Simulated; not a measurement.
# SrCuO2, r2SCANh: a self-consistent calculation at fixed positions

Program: an electronic-structure code (development build), plane waves with its own PAW datasets. The cell is a known structure type with other elements put in, at an estimated volume. It was generated, and needn't be a real material.

## Input

Lengths are in Å, energies in eV and positions fractional. Keys for the starting density, mixing and convergence are left out.

```yaml
crystal:
  lattice:
    - [4.035582, 0.0, 0.0]
    - [0.0, 4.035582, 0.0]
    - [0.0, 0.0, 3.513564]
  atoms:
    - { symbol: Sr, position: [0.5, 0.5, 0.5] }
    - { symbol: Cu, position: [0.0, 0.0, 0.0], spin: 1.0 }
    - { symbol: O, position: [0.5, 0.0, 0.0] }
    - { symbol: O, position: [0.0, 0.5, 0.0] }
kpoints:
  mp_grid: { grid: [3, 3, 3], shift: [0, 0, 0] }
magnetization:
  spin_polarized: true
scf:
  occupations: { method: fermi_dirac }
hamiltonian:
  pseudopotentials: { kind: paw }
  xc: r2scanh
basis:
  ecutwfc: 500
```

## Result

The hybrid ran on the mesh above. Its free energy and density were then corrected to a 5×5×5 mesh, by adding the change that an r2SCAN run showed between the two meshes.

- Free energy: -11324.3578 eV per cell, -2831.0894 eV per atom (its zero depends on the PAW datasets)
- Valence electrons: 41
- k-points at the start of the run: 6
- Spin: collinear
- Total spin moment of the cell: about 0.1 μB

Electrons near each atom are the smooth valence density's integral over a sphere (radii in Å: Sr 1.40, Cu 1.40, O 0.95). The spheres may overlap, only waves up to 11 Å⁻¹ are summed, and the values aren't ionic charges. The spin moments are the program's own, from other spheres that don't overlap.

| Atom | Electrons | Spin moment, μB |
|---|---|---|
| Sr 1 | 8.06 | 0.00 |
| Cu 2 | 18.67 | 0.10 |
| O 3 | 5.65 | 0.00 |
| O 4 | 5.65 | 0.00 |

Long-wave Fourier components of the smooth valence density, as its integral over the cell times exp(-iG·r), in electrons:

| h k l | d, Å | Re | Im |
|---|---|---|---|
| 0 1 0 | 4.036 | 9.79 | 0.00 |
| 1 0 0 | 4.036 | 9.79 | 0.00 |
| 0 0 1 | 3.514 | 19.9 | 0.00 |
| 1 1 0 | 2.854 | 9.72 | 0.00 |
| 1 -1 0 | 2.854 | 9.72 | 0.00 |
| 0 1 1 | 2.650 | 17.6 | 0.00 |
| 0 1 -1 | 2.650 | 17.6 | 0.00 |
| 1 0 1 | 2.650 | 17.6 | 0.00 |
| 1 0 -1 | 2.650 | 17.6 | 0.00 |
| 1 1 1 | 2.215 | 2.52 | 0.00 |
| 1 1 -1 | 2.215 | 2.52 | 0.00 |
| 1 -1 1 | 2.215 | 2.52 | 0.00 |
| 1 -1 -1 | 2.215 | 2.52 | 0.00 |
| 0 2 0 | 2.018 | 20.0 | 0.00 |

This state isn't known to be the ground state.
